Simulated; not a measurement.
# Pt6Lu2H4K2N2, a composed functional: a self-consistent calculation at fixed positions

Program: an electronic-structure code (development build), plane waves with its own PAW datasets. The cell is a stack of two films. It was generated, and needn't be a real material.

## Input

Lengths are in Å, energies in eV and positions fractional. Keys for the starting density, mixing and convergence are left out.

```yaml
crystal:
  lattice:
    - [4.069895, -0.101191, 0.156557]
    - [-0.152061, 5.873515, -0.285515]
    - [0.4363, -0.529497, 11.099175]
  atoms:
    - { symbol: Pt, position: [0.48012, 0.553417, 0.068167] }
    - { symbol: Pt, position: [0.47729, 0.052597, 0.311786] }
    - { symbol: Pt, position: [0.963349, 0.296396, 0.188335] }
    - { symbol: Pt, position: [0.97552, 0.796535, 0.438636] }
    - { symbol: Pt, position: [0.962602, 0.801973, 0.190605] }
    - { symbol: Pt, position: [0.975495, 0.29525, 0.442116] }
    - { symbol: Lu, position: [0.470821, 0.045615, 0.05943] }
    - { symbol: Lu, position: [0.470112, 0.55467, 0.311774] }
    - { symbol: H, position: [0.216201, 0.735932, 0.652308] }
    - { symbol: H, position: [0.727641, 0.953916, 0.821997] }
    - { symbol: H, position: [0.148247, 0.958837, 0.835036] }
    - { symbol: H, position: [0.64197, 0.740231, 0.653356] }
    - { symbol: K, position: [0.436472, 0.154742, 0.626149] }
    - { symbol: K, position: [0.92661, 0.522521, 0.855621] }
    - { symbol: "N", position: [0.43046, 0.650902, 0.648033] }
    - { symbol: "N", position: [0.94424, 0.045839, 0.831585] }
kpoints:
  mp_grid: { grid: [5, 3, 2], shift: [0.5, 0.0, 0.5] }
magnetization:
  spin_polarized: false
scf:
  occupations: { method: fermi_dirac, width: 0.0939 }
  lower_state_search: "off"
hamiltonian:
  pseudopotentials: { kind: paw }
  xc: { exchange: { rpbe: 0.85, rpw86: 0.15 }, correlation: vwn5 }
basis:
  ecutwfc: 420
```

## Result

- Free energy: -109493.7736 eV per cell, -6843.3608 eV per atom (its zero depends on the PAW datasets)
- Energy extrapolated to zero smearing: -109493.6886 eV per cell
- Valence electrons: 190
- k-points at the start of the run: 15
- Spin: not polarised

Electrons near each atom are the smooth valence density's integral over a sphere (radii in Å: Pt 1.40, Lu 1.40, H 0.66, K 1.40, N 1.02). The spheres may overlap, only waves up to 11 Å⁻¹ are summed, and the values aren't ionic charges.

| Atom | Electrons |
|---|---|
| Pt 1 | 17.06 |
| Pt 2 | 17.06 |
| Pt 3 | 17.11 |
| Pt 4 | 16.96 |
| Pt 5 | 17.10 |
| Pt 6 | 16.95 |
| Lu 7 | 22.90 |
| Lu 8 | 23.14 |
| H 9 | 0.97 |
| H 10 | 0.99 |
| H 11 | 1.01 |
| H 12 | 1.04 |
| K 13 | 7.91 |
| K 14 | 7.90 |
| N 15 | 5.20 |
| N 16 | 5.23 |

Long-wave Fourier components of the smooth valence density, as its integral over the cell times exp(-iG·r), in electrons:

| h k l | d, Å | Re | Im |
|---|---|---|---|
| 0 0 1 | 11.037 | 1.65 | -75.0 |
| 0 1 0 | 5.849 | 0.93 | 0.58 |
| 0 0 2 | 5.519 | -7.20 | -1.64 |
| 0 1 -1 | 5.380 | 3.72 | -4.47 |
| 0 1 1 | 4.979 | 8.00 | 2.55 |
| 0 1 -2 | 4.215 | 12.2 | 5.48 |
| 1 0 0 | 4.057 | -12.6 | -0.55 |
| 1 0 1 | 3.903 | -20.6 | 10.8 |
| 0 1 2 | 3.839 | 5.01 | -14.4 |
| 1 0 -1 | 3.720 | -19.6 | -8.54 |
| 0 0 3 | 3.679 | 5.52 | -21.5 |
| 1 -1 0 | 3.407 | -1.47 | -0.77 |
| 1 0 2 | 3.391 | -7.24 | 15.8 |
| 1 -1 1 | 3.368 | -4.39 | -8.14 |

This state isn't known to be the ground state.
